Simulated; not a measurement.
# Ca2I2F10, a composed functional: a self-consistent calculation at fixed positions

Program: an electronic-structure code (development build), plane waves with its own PAW datasets. The cell is a known structure type with other elements put in, at an estimated volume, with no exact symmetry. It was generated, and needn't be a real material.

## Input

Lengths are in Å, energies in eV and positions fractional. Keys for the starting density, mixing and convergence are left out.

```yaml
crystal:
  lattice:
    - [4.77188036, 3.45045478, 0.04050961]
    - [4.74521464, -3.41367935, 0.00554194]
    - [3.36272003, -0.02372824, -7.13858878]
  atoms:
    - { symbol: Ca, position: [0.539773, 0.468497, 0.742831] }
    - { symbol: Ca, position: [0.458585, 0.538469, 0.246813] }
    - { symbol: I, position: [0.98879, 0.012635, 0.002093] }
    - { symbol: I, position: [0.995614, 0.005009, 0.495106] }
    - { symbol: F, position: [0.94272, 0.058352, 0.754804] }
    - { symbol: F, position: [0.056655, 0.943393, 0.254985] }
    - { symbol: F, position: [0.737412, 0.285143, 0.031601] }
    - { symbol: F, position: [0.713897, 0.261598, 0.466444] }
    - { symbol: F, position: [0.267074, 0.698608, 0.979711] }
    - { symbol: F, position: [0.286971, 0.737641, 0.522385] }
    - { symbol: F, position: [0.758964, 0.792017, 0.118753] }
    - { symbol: F, position: [0.2094, 0.249614, 0.386259] }
    - { symbol: F, position: [0.237133, 0.199032, 0.891508] }
    - { symbol: F, position: [0.807882, 0.759569, 0.610513] }
kpoints:
  mp_grid: { grid: [4, 4, 3], shift: [0.5, 0.0, 0.0] }
magnetization:
  spin_polarized: false
scf:
  occupations: { method: fermi_dirac }
  lower_state_search: "off"
hamiltonian:
  pseudopotentials: { kind: paw }
  xc: { exchange: { slater: 0.21, b88: 0.79 }, correlation: pbe }
basis:
  ecutwfc: 420
```

## Result

- Free energy: -26618.1320 eV per cell, -1901.2951 eV per atom (its zero depends on the PAW datasets)
- Energy extrapolated to zero smearing: -26618.0085 eV per cell
- Valence electrons: 124
- k-points at the start of the run: 24
- Spin: not polarised

Electrons near each atom are the smooth valence density's integral over a sphere (radii in Å: Ca 1.40, I 1.40, F 0.96). The spheres may overlap, only waves up to 11 Å⁻¹ are summed, and the values aren't ionic charges.

| Atom | Electrons |
|---|---|
| Ca 1 | 8.33 |
| Ca 2 | 8.37 |
| I 3 | 16.20 |
| I 4 | 16.20 |
| F 5 | 6.82 |
| F 6 | 6.86 |
| F 7 | 6.84 |
| F 8 | 6.81 |
| F 9 | 6.73 |
| F 10 | 6.78 |
| F 11 | 6.76 |
| F 12 | 6.75 |
| F 13 | 6.78 |
| F 14 | 6.79 |

Long-wave Fourier components of the smooth valence density, as its integral over the cell times exp(-iG·r), in electrons:

| h k l | d, Å | Re | Im |
|---|---|---|---|
| 0 0 1 | 7.154 | -0.25 | -2.06 |
| 1 0 0 | 5.402 | 25.4 | 1.00 |
| 0 1 0 | 5.342 | 24.1 | -1.30 |
| 0 1 1 | 4.969 | 3.42 | -1.23 |
| 1 0 1 | 4.965 | -3.97 | 0.40 |
| 1 1 1 | 4.666 | 0.66 | -1.45 |
| 1 1 0 | 4.314 | 52.9 | 0.52 |
| 1 0 -1 | 3.862 | 2.69 | 0.33 |
| 0 1 -1 | 3.816 | -2.72 | -0.72 |
| 1 1 2 | 3.599 | 23.6 | 0.55 |
| 0 0 2 | 3.577 | 24.0 | 0.21 |
| 1 -1 0 | 3.432 | 42.4 | 2.99 |
| 0 1 2 | 3.429 | 42.5 | 0.31 |
| 1 0 2 | 3.412 | 42.2 | 1.15 |

This state isn't known to be the ground state.
